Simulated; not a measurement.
# F6TiRb2K, a composed functional: a self-consistent calculation at fixed positions

Program: an electronic-structure code (development build), plane waves with its own PAW datasets. The cell is a slab in vacuum. It was generated, and needn't be a real material.

## Input

Lengths are in Å, energies in eV and positions fractional. Keys for the starting density, mixing and convergence are left out.

```yaml
crystal:
  lattice:
    - [6.400793, 0.0, 0.0]
    - [-3.186192, 5.595904, 0.0]
    - [0.0, 0.0, 20.93124015]
  atoms:
    - { symbol: F, position: [0.417183, 0.015929, 0.52167841] }
    - { symbol: F, position: [0.281949, 0.180275, 0.41221775] }
    - { symbol: F, position: [0.857317, 0.741295, 0.41209125] }
    - { symbol: F, position: [0.972627, 0.56475, 0.5196107] }
    - { symbol: F, position: [0.961246, 0.040347, 0.52979833] }
    - { symbol: F, position: [0.265661, 0.736791, 0.41444748] }
    - { symbol: Ti, position: [0.122118, 0.857271, 0.47031634] }
    - { symbol: Rb, position: [0.438035, 0.527982, 0.53865952] }
    - { symbol: Rb, position: [0.779033, 0.2063, 0.40609156] }
    - { symbol: K, position: [0.800811, 0.198117, 0.59390844] }
kpoints:
  mp_grid: { grid: [3, 3, 1], shift: [0.0, 0.0, 0.0] }
magnetization:
  spin_polarized: true
scf:
  occupations: { method: fermi_dirac }
hamiltonian:
  pseudopotentials: { kind: paw }
  xc: { exchange: { rpbe: 0.32, rpw86: 0.68 }, correlation: pbesol }
efield:
  axis: 3
  dipole_correction: true
basis:
  ecutwfc: 420
```

## Result

- Free energy: -15579.9342 eV per cell, -1557.9934 eV per atom (its zero depends on the PAW datasets)
- Energy extrapolated to zero smearing: -15579.8575 eV per cell
- Valence electrons: 81
- k-points at the start of the run: 5
- Spin: collinear
- Total spin moment of the cell: about 0.6 μB

Electrons near each atom are the smooth valence density's integral over a sphere (radii in Å: F 0.96, Ti 1.40, Rb 1.40, K 1.40). The spheres may overlap, only waves up to 11 Å⁻¹ are summed, and the values aren't ionic charges. The spin moments are the program's own, from other spheres that don't overlap.

| Atom | Electrons | Spin moment, μB |
|---|---|---|
| F 1 | 6.70 | 0.00 |
| F 2 | 6.64 | 0.00 |
| F 3 | 6.68 | -0.01 |
| F 4 | 6.71 | 0.01 |
| F 5 | 6.69 | 0.00 |
| F 6 | 6.69 | 0.01 |
| Ti 7 | 11.47 | 0.41 |
| Rb 8 | 7.42 | 0.00 |
| Rb 9 | 7.42 | 0.00 |
| K 10 | 7.91 | 0.00 |

Long-wave Fourier components of the smooth valence density, as the integral over the cell of the density times exp(-iG·r), in electrons:

| h k l | d, Å | Re | Im |
|---|---|---|---|
| 0 0 1 | 20.931 | -73.4 | -7.95 |
| 0 0 2 | 10.466 | 53.5 | 12.7 |
| 0 0 3 | 6.977 | -28.4 | -12.0 |
| 0 1 0 | 5.596 | 12.5 | 2.96 |
| 1 0 0 | 5.562 | 13.7 | -4.49 |
| 1 -1 0 | 5.550 | -8.23 | -10.4 |
| 0 1 1 | 5.406 | -6.37 | -6.08 |
| 0 1 -1 | 5.406 | -16.5 | -1.95 |
| 1 0 1 | 5.376 | -17.6 | 3.32 |
| 1 0 -1 | 5.376 | -7.79 | 7.46 |
| 1 -1 1 | 5.365 | 0.19 | 9.61 |
| 1 -1 -1 | 5.365 | 13.8 | 11.2 |
| 0 0 4 | 5.233 | 5.82 | 5.79 |
| 0 1 2 | 4.935 | -0.25 | 10.2 |

This state isn't known to be the ground state.
